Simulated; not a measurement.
# LaRh3, r2SCAN: a self-consistent calculation at fixed positions

Program: an electronic-structure code (development build), plane waves with its own PAW datasets. The cell is a known structure type with other elements put in, then strained and with its atoms displaced. It was generated, and needn't be a real material.

## Input

Lengths are in Å, energies in eV and positions fractional. Keys for the starting density, mixing and convergence are left out.

```yaml
crystal:
  lattice:
    - [4.224019, -0.01292, -0.032932]
    - [-0.01292, 4.101839, 0.004669]
    - [-0.032932, 0.004669, 4.124077]
  atoms:
    - { symbol: La, position: [0.019918, 0.053996, 0.969473] }
    - { symbol: Rh, position: [0.003235, 0.541057, 0.462738] }
    - { symbol: Rh, position: [0.503307, 0.986614, 0.527309] }
    - { symbol: Rh, position: [0.533912, 0.48849, 0.061034] }
kpoints:
  mp_grid: { grid: [4, 5, 5], shift: [0.5, 0.5, 0.0] }
magnetization:
  spin_polarized: false
scf:
  occupations: { method: fermi_dirac }
  lower_state_search: "off"
hamiltonian:
  pseudopotentials: { kind: paw }
  xc: r2scan
basis:
  ecutwfc: 500
```

## Result

- Free energy: -25511.4984 eV per cell, -6377.8746 eV per atom (its zero depends on the PAW datasets)
- Energy extrapolated to zero smearing: -25511.4420 eV per cell
- Valence electrons: 62
- k-points at the start of the run: 50
- Spin: not polarised

Electrons near each atom are the smooth valence density's integral over a sphere (radii in Å: La 1.40, Rh 1.40). The spheres may overlap, only waves up to 11 Å⁻¹ are summed, and the values aren't ionic charges.

| Atom | Electrons |
|---|---|
| La 1 | 8.53 |
| Rh 2 | 16.31 |
| Rh 3 | 16.25 |
| Rh 4 | 16.30 |

Long-wave Fourier components of the smooth valence density, as its integral over the cell times exp(-iG·r), in electrons:

| h k l | d, Å | Re | Im |
|---|---|---|---|
| 1 0 0 | 4.224 | -6.73 | 2.03 |
| 0 0 1 | 4.124 | -7.50 | -4.55 |
| 0 1 0 | 4.102 | -6.88 | 1.43 |
| 1 0 -1 | 2.974 | -6.51 | 1.26 |
| 1 -1 0 | 2.952 | -6.85 | -3.55 |
| 1 1 0 | 2.933 | -6.76 | -0.99 |
| 1 0 1 | 2.928 | -4.82 | 1.92 |
| 0 1 1 | 2.911 | -6.15 | 3.31 |
| 0 1 -1 | 2.905 | -6.96 | -14.1 |
| 1 -1 -1 | 2.415 | 28.3 | 1.50 |
| 1 1 -1 | 2.401 | 26.1 | -1.66 |
| 1 -1 1 | 2.386 | 24.7 | -2.77 |
| 1 1 1 | 2.380 | 26.6 | -6.18 |
| 2 0 0 | 2.112 | 22.7 | -3.99 |

This state isn't known to be the ground state.
